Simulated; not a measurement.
# Mg2Cu4Au6, r2SCAN: a self-consistent calculation at fixed positions

Program: an electronic-structure code (development build), plane waves with its own PAW datasets. The cell is a known structure type with other elements put in, then strained and with its atoms displaced. It was generated, and needn't be a real material.

## Input

Lengths are in Å, energies in eV and positions fractional. Keys for the starting density, mixing and convergence are left out.

```yaml
crystal:
  lattice:
    - [4.453182, -0.049055, -0.043754]
    - [-0.114667, 10.219226, 0.125006]
    - [-0.034894, 0.042649, 3.766568]
  atoms:
    - { symbol: Mg, position: [0.243277, 0.252797, 0.372754] }
    - { symbol: Mg, position: [0.75205, 0.754661, 0.63201] }
    - { symbol: Cu, position: [0.750113, 0.085826, 0.819333] }
    - { symbol: Cu, position: [0.740688, 0.41106, 0.815934] }
    - { symbol: Cu, position: [0.249217, 0.917469, 0.172208] }
    - { symbol: Cu, position: [0.252501, 0.584918, 0.175528] }
    - { symbol: Au, position: [0.758766, 0.249444, 0.463333] }
    - { symbol: Au, position: [0.249689, 0.750466, 0.543086] }
    - { symbol: Au, position: [0.249169, 0.092948, 0.875182] }
    - { symbol: Au, position: [0.25077, 0.408476, 0.867057] }
    - { symbol: Au, position: [0.742291, 0.907659, 0.13023] }
    - { symbol: Au, position: [0.742191, 0.594301, 0.123154] }
kpoints:
  mp_grid: { grid: [4, 2, 5], shift: [0.5, 0.0, 0.0] }
magnetization:
  spin_polarized: false
scf:
  occupations: { method: gaussian, width: 0.2037 }
  lower_state_search: "off"
hamiltonian:
  pseudopotentials: { kind: paw }
  xc: r2scan
basis:
  ecutwfc: 500
```

## Result

- Free energy: -109345.5179 eV per cell, -9112.1265 eV per atom (its zero depends on the PAW datasets)
- Energy extrapolated to zero smearing: -109345.4884 eV per cell
- Valence electrons: 210
- k-points at the start of the run: 20
- Spin: not polarised

Electrons near each atom are the smooth valence density's integral over a sphere (radii in Å: Mg 1.40, Cu 1.40, Au 1.40). The spheres may overlap, only waves up to 11 Å⁻¹ are summed, and the values aren't ionic charges.

| Atom | Electrons |
|---|---|
| Mg 1 | 10.16 |
| Mg 2 | 10.15 |
| Cu 3 | 20.06 |
| Cu 4 | 19.87 |
| Cu 5 | 20.06 |
| Cu 6 | 19.82 |
| Au 7 | 18.55 |
| Au 8 | 18.41 |
| Au 9 | 18.53 |
| Au 10 | 18.47 |
| Au 11 | 18.50 |
| Au 12 | 18.40 |

Long-wave Fourier components of the smooth valence density, as its integral over the cell times exp(-iG·r), in electrons:

| h k l | d, Å | Re | Im |
|---|---|---|---|
| 0 1 0 | 10.215 | 0.59 | -0.52 |
| 0 2 0 | 5.108 | 8.69 | 0.57 |
| 1 0 0 | 4.452 | -1.29 | -0.08 |
| 1 -1 0 | 4.114 | -13.1 | 2.01 |
| 1 1 0 | 4.049 | 15.5 | -0.77 |
| 0 0 1 | 3.765 | 28.7 | 1.71 |
| 0 1 1 | 3.560 | 32.8 | 0.52 |
| 0 1 -1 | 3.507 | -31.5 | 1.58 |
| 0 3 0 | 3.405 | 1.22 | 0.01 |
| 1 -2 0 | 3.393 | -1.66 | -0.93 |
| 1 2 0 | 3.320 | -2.52 | -2.18 |
| 0 2 1 | 3.065 | 57.4 | -2.41 |
| 0 2 -1 | 2.998 | 58.3 | -0.29 |
| 1 0 -1 | 2.902 | 21.4 | -1.01 |

This state isn't known to be the ground state.
